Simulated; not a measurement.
# H2Sn2Ga2Ca5NGe, r2SCAN: a self-consistent calculation at fixed positions

Program: an electronic-structure code (development build), plane waves with its own PAW datasets. The cell is a stack of two films. It was generated, and needn't be a real material.

## Input

Lengths are in Å, energies in eV and positions fractional. Keys for the starting density, mixing and convergence are left out.

```yaml
crystal:
  lattice:
    - [4.993032, -0.024016, 0.097575]
    - [-0.022577, 4.564416, 0.132983]
    - [0.249004, 0.360992, 12.759275]
  atoms:
    - { symbol: H, position: [0.747907, 0.791137, 0.242245] }
    - { symbol: H, position: [0.73901, 0.28197, 0.553283] }
    - { symbol: Sn, position: [0.221186, 0.284403, 0.151563] }
    - { symbol: Sn, position: [0.186826, 0.78003, 0.452714] }
    - { symbol: Ga, position: [0.373089, 0.750202, 0.255214] }
    - { symbol: Ga, position: [0.406419, 0.271491, 0.551765] }
    - { symbol: Ca, position: [0.78318, 0.763884, 0.054515] }
    - { symbol: Ca, position: [0.774389, 0.233835, 0.354246] }
    - { symbol: "N", position: [0.543419, 0.962357, 0.903329] }
    - { symbol: Ge, position: [0.041791, 0.406622, 0.708919] }
    - { symbol: Ca, position: [0.5426, 0.926903, 0.691108] }
    - { symbol: Ca, position: [0.053787, 0.922026, 0.903492] }
    - { symbol: Ca, position: [0.545855, 0.472876, 0.90172] }
kpoints:
  mp_grid: { grid: [4, 4, 2], shift: [0.5, 0.5, 0.0] }
magnetization:
  spin_polarized: false
scf:
  occupations: { method: gaussian, width: 0.0854 }
  lower_state_search: "off"
hamiltonian:
  pseudopotentials: { kind: paw }
  xc: r2scan
basis:
  ecutwfc: 500
```

## Result

- Free energy: -33487.6742 eV per cell, -2575.9749 eV per atom (its zero depends on the PAW datasets)
- Energy extrapolated to zero smearing: -33487.6724 eV per cell
- Valence electrons: 125
- k-points at the start of the run: 16
- Spin: not polarised

Electrons near each atom are the smooth valence density's integral over a sphere (radii in Å: H 0.66, Sn 1.40, Ga 1.40, Ca 1.40, N 1.02, Ge 1.40). The spheres may overlap, only waves up to 11 Å⁻¹ are summed, and the values aren't ionic charges.

| Atom | Electrons |
|---|---|
| H 1 | 0.63 |
| H 2 | 0.64 |
| Sn 3 | 12.26 |
| Sn 4 | 12.25 |
| Ga 5 | 12.02 |
| Ga 6 | 12.19 |
| Ca 7 | 8.60 |
| Ca 8 | 8.32 |
| N 9 | 4.78 |
| Ge 10 | 12.69 |
| Ca 11 | 8.47 |
| Ca 12 | 8.60 |
| Ca 13 | 8.68 |

Long-wave Fourier components of the smooth valence density, as its integral over the cell times exp(-iG·r), in electrons:

| h k l | d, Å | Re | Im |
|---|---|---|---|
| 0 0 1 | 12.736 | -2.44 | 0.92 |
| 0 0 2 | 6.368 | -2.05 | -0.61 |
| 1 0 0 | 4.990 | -8.34 | -19.1 |
| 1 0 1 | 4.710 | -5.35 | 14.0 |
| 1 0 -1 | 4.585 | 10.8 | 9.51 |
| 0 1 0 | 4.559 | 0.19 | 0.17 |
| 0 1 1 | 4.373 | 9.55 | 7.15 |
| 0 0 3 | 4.245 | -2.51 | 7.69 |
| 0 1 -1 | 4.215 | -6.50 | 10.2 |
| 1 0 2 | 4.005 | -12.1 | 3.54 |
| 1 0 -2 | 3.854 | 7.41 | 2.64 |
| 0 1 2 | 3.812 | -9.11 | 10.3 |
| 0 1 -2 | 3.610 | 20.4 | -5.39 |
| 1 -1 0 | 3.385 | -4.62 | 5.37 |

This state isn't known to be the ground state.
